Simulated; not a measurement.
# PbNiO3, PBE0: a self-consistent calculation at fixed positions

Program: an electronic-structure code (development build), plane waves with its own PAW datasets. The cell is a known structure type with other elements put in, at an estimated volume. It was generated, and needn't be a real material.

## Input

Lengths are in Å, energies in eV and positions fractional. Keys for the starting density, mixing and convergence are left out.

```yaml
crystal:
  lattice:
    - [3.84742657, 0.0, 0.0]
    - [0.0, 3.84742657, 0.0]
    - [0.0, 0.0, 4.02541889]
  atoms:
    - { symbol: Pb, position: [0.0, 0.0, 0.0], spin: 0.0 }
    - { symbol: Ni, position: [0.5, 0.5, 0.5325], spin: 2.0 }
    - { symbol: O, position: [0.5, 0.5, 0.096], spin: 0.0 }
    - { symbol: O, position: [0.5, 0.0, 0.596], spin: 0.0 }
    - { symbol: O, position: [0.0, 0.5, 0.596], spin: 0.0 }
kpoints:
  mp_grid: { grid: [5, 5, 5], shift: [0, 0, 0] }
magnetization:
  spin_polarized: true
scf:
  occupations: { method: methfessel_paxton, width: 0.0711 }
hamiltonian:
  pseudopotentials: { kind: paw }
  xc: pbe0
basis:
  ecutwfc: 420
```

## Result

- Free energy: -19442.0176 eV per cell, -3888.4035 eV per atom (its zero depends on the PAW datasets)
- Energy extrapolated to zero smearing: -19442.0173 eV per cell
- Valence electrons: 50
- k-points at the start of the run: 18
- Spin: collinear
- Total spin moment of the cell: about 0.0 μB

Electrons near each atom are the smooth valence density's integral over a sphere (radii in Å: Pb 1.40, Ni 1.38, O 0.95). The spheres may overlap, only waves up to 11 Å⁻¹ are summed, and the values aren't ionic charges. The spin moments are the program's own, from other spheres that don't overlap.

| Atom | Electrons | Spin moment, μB |
|---|---|---|
| Pb 1 | 11.72 | 0.07 |
| Ni 2 | 18.43 | -0.94 |
| O 3 | 5.62 | 0.34 |
| O 4 | 5.62 | 0.27 |
| O 5 | 5.62 | 0.27 |

Long-wave Fourier components of the smooth valence density, as its integral over the cell times exp(-iG·r), in electrons:

| h k l | d, Å | Re | Im |
|---|---|---|---|
| 0 0 1 | 4.025 | -9.39 | 5.87 |
| 0 1 0 | 3.847 | -10.6 | 0.00 |
| 1 0 0 | 3.847 | -10.6 | 0.00 |
| 0 1 1 | 2.781 | 16.0 | -0.18 |
| 0 1 -1 | 2.781 | 16.0 | 0.18 |
| 1 0 1 | 2.781 | 16.0 | -0.18 |
| 1 0 -1 | 2.781 | 16.0 | 0.18 |
| 1 1 0 | 2.720 | 15.2 | 0.00 |
| 1 -1 0 | 2.720 | 15.2 | 0.00 |
| 1 1 1 | 2.254 | 2.70 | -3.70 |
| 1 1 -1 | 2.254 | 2.70 | 3.70 |
| 1 -1 1 | 2.254 | 2.70 | -3.70 |
| 1 -1 -1 | 2.254 | 2.70 | 3.70 |
| 0 0 2 | 2.013 | 17.2 | -12.7 |

This state isn't known to be the ground state.
